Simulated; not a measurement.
# SnTlAs2S6, r2SCAN: a self-consistent calculation at fixed positions

Program: an electronic-structure code (development build), plane waves with its own PAW datasets. The cell is a crystal's, with a point defect. It was generated, and needn't be a real material.

## Input

Lengths are in Å, energies in eV and positions fractional. Keys for the starting density, mixing and convergence are left out.

```yaml
crystal:
  lattice:
    - [6.71116, -0.001495, -0.011953]
    - [-3.356875, 5.817268, -0.001718]
    - [-0.012819, -0.009529, 7.192659]
  atoms:
    - { symbol: Sn, position: [0.011966, 0.999708, 0.020412] }
    - { symbol: Tl, position: [0.661143, 0.351361, 0.607132] }
    - { symbol: As, position: [0.344344, 0.684386, 0.943343] }
    - { symbol: As, position: [0.663694, 0.341618, 0.077446] }
    - { symbol: S, position: [0.239457, 0.340644, 0.7736] }
    - { symbol: S, position: [0.672352, 0.883845, 0.74566] }
    - { symbol: S, position: [0.127838, 0.773325, 0.76905] }
    - { symbol: S, position: [0.800861, 0.637586, 0.235643] }
    - { symbol: S, position: [0.32256, 0.143921, 0.217461] }
    - { symbol: S, position: [0.87764, 0.214122, 0.222545] }
kpoints:
  mp_grid: { grid: [3, 3, 3], shift: [0.5, 0.0, 0.0] }
magnetization:
  spin_polarized: false
scf:
  occupations: { method: methfessel_paxton, width: 0.037 }
  lower_state_search: "off"
hamiltonian:
  pseudopotentials: { kind: paw }
  xc: r2scan
total_charge: 2
basis:
  ecutwfc: 500
```

## Result

- Free energy: -32669.8645 eV per cell, -3266.9864 eV per atom (its zero depends on the PAW datasets)
- Energy extrapolated to zero smearing: -32669.8646 eV per cell
- Valence electrons: 91
- k-points at the start of the run: 14
- Spin: not polarised

Electrons near each atom are the smooth valence density's integral over a sphere (radii in Å: Sn 1.40, Tl 1.40, As 1.40, S 1.32). The spheres may overlap, only waves up to 11 Å⁻¹ are summed, and the values aren't ionic charges.

| Atom | Electrons |
|---|---|
| Sn 1 | 12.17 |
| Tl 2 | 10.99 |
| As 3 | 13.89 |
| As 4 | 14.32 |
| S 5 | 5.03 |
| S 6 | 4.98 |
| S 7 | 5.14 |
| S 8 | 5.32 |
| S 9 | 5.32 |
| S 10 | 5.15 |

Long-wave Fourier components of the smooth valence density, as its integral over the cell times exp(-iG·r), in electrons:

| h k l | d, Å | Re | Im |
|---|---|---|---|
| 0 0 1 | 7.193 | 31.8 | 3.90 |
| 0 1 0 | 5.816 | -4.49 | -8.31 |
| 1 -1 0 | 5.814 | -0.98 | -12.0 |
| 1 0 0 | 5.812 | -3.95 | 7.93 |
| 1 0 -1 | 4.530 | -6.46 | -3.12 |
| 0 1 -1 | 4.529 | 15.7 | 8.81 |
| 1 -1 -1 | 4.526 | 12.7 | 8.57 |
| 1 -1 1 | 4.518 | -7.33 | 2.07 |
| 0 1 1 | 4.517 | -6.62 | 3.45 |
| 1 0 1 | 4.511 | 12.7 | -13.2 |
| 0 0 2 | 3.596 | 6.26 | -13.5 |
| 1 -2 0 | 3.358 | 31.2 | 7.43 |
| 1 1 0 | 3.357 | 31.1 | -2.69 |
| 2 -1 0 | 3.356 | 30.3 | -1.26 |

This state isn't known to be the ground state.
